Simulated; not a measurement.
# GaNi, HSE06: a self-consistent calculation at fixed positions

Program: an electronic-structure code (development build), plane waves with its own PAW datasets. The cell is a known structure type with other elements put in, at an estimated volume. It was generated, and needn't be a real material.

## Input

Lengths are in Å, energies in eV and positions fractional. Keys for the starting density, mixing and convergence are left out.

```yaml
crystal:
  lattice:
    - [2.911249, 0.0, 0.0]
    - [0.0, 2.911249, 0.0]
    - [0.0, 0.0, 2.911249]
  atoms:
    - { symbol: Ga, position: [0.5, 0.5, 0.5] }
    - { symbol: Ni, position: [0.0, 0.0, 0.0] }
kpoints:
  mp_grid: { grid: [4, 4, 4], shift: [0, 0, 0] }
magnetization:
  spin_polarized: false
scf:
  occupations: { method: fermi_dirac }
hamiltonian:
  pseudopotentials: { kind: paw }
  xc: hse06
basis:
  ecutwfc: 420
```

## Result

The hybrid ran on the mesh above. Its free energy and density were then corrected to a 6×6×6 mesh, by adding the change that a PBE run showed between the two meshes.

- Free energy: -9622.0551 eV per cell, -4811.0276 eV per atom (its zero depends on the PAW datasets)
- Valence electrons: 31
- k-points at the start of the run: 10
- Spin: not polarised

Electrons near each atom are the smooth valence density's integral over a sphere (radii in Å: Ga 1.40, Ni 1.38). The spheres may overlap, only waves up to 11 Å⁻¹ are summed, and the values aren't ionic charges.

| Atom | Electrons |
|---|---|
| Ga 1 | 12.11 |
| Ni 2 | 17.79 |

Long-wave Fourier components of the smooth valence density, as its integral over the cell times exp(-iG·r), in electrons:

| h k l | d, Å | Re | Im |
|---|---|---|---|
| 0 0 1 | 2.911 | 4.60 | 0.00 |
| 0 1 0 | 2.911 | 4.60 | 0.00 |
| 1 0 0 | 2.911 | 4.60 | 0.00 |
| 0 1 1 | 2.059 | 17.9 | 0.00 |
| 0 1 -1 | 2.059 | 17.9 | 0.00 |
| 1 0 1 | 2.059 | 17.9 | 0.00 |
| 1 0 -1 | 2.059 | 17.9 | 0.00 |
| 1 1 0 | 2.059 | 17.9 | 0.00 |
| 1 -1 0 | 2.059 | 17.9 | 0.00 |
| 1 1 1 | 1.681 | 2.95 | 0.00 |
| 1 1 -1 | 1.681 | 2.95 | 0.00 |
| 1 -1 1 | 1.681 | 2.95 | 0.00 |
| 1 -1 -1 | 1.681 | 2.95 | 0.00 |
| 0 0 2 | 1.456 | 12.8 | 0.00 |

This state isn't known to be the ground state.
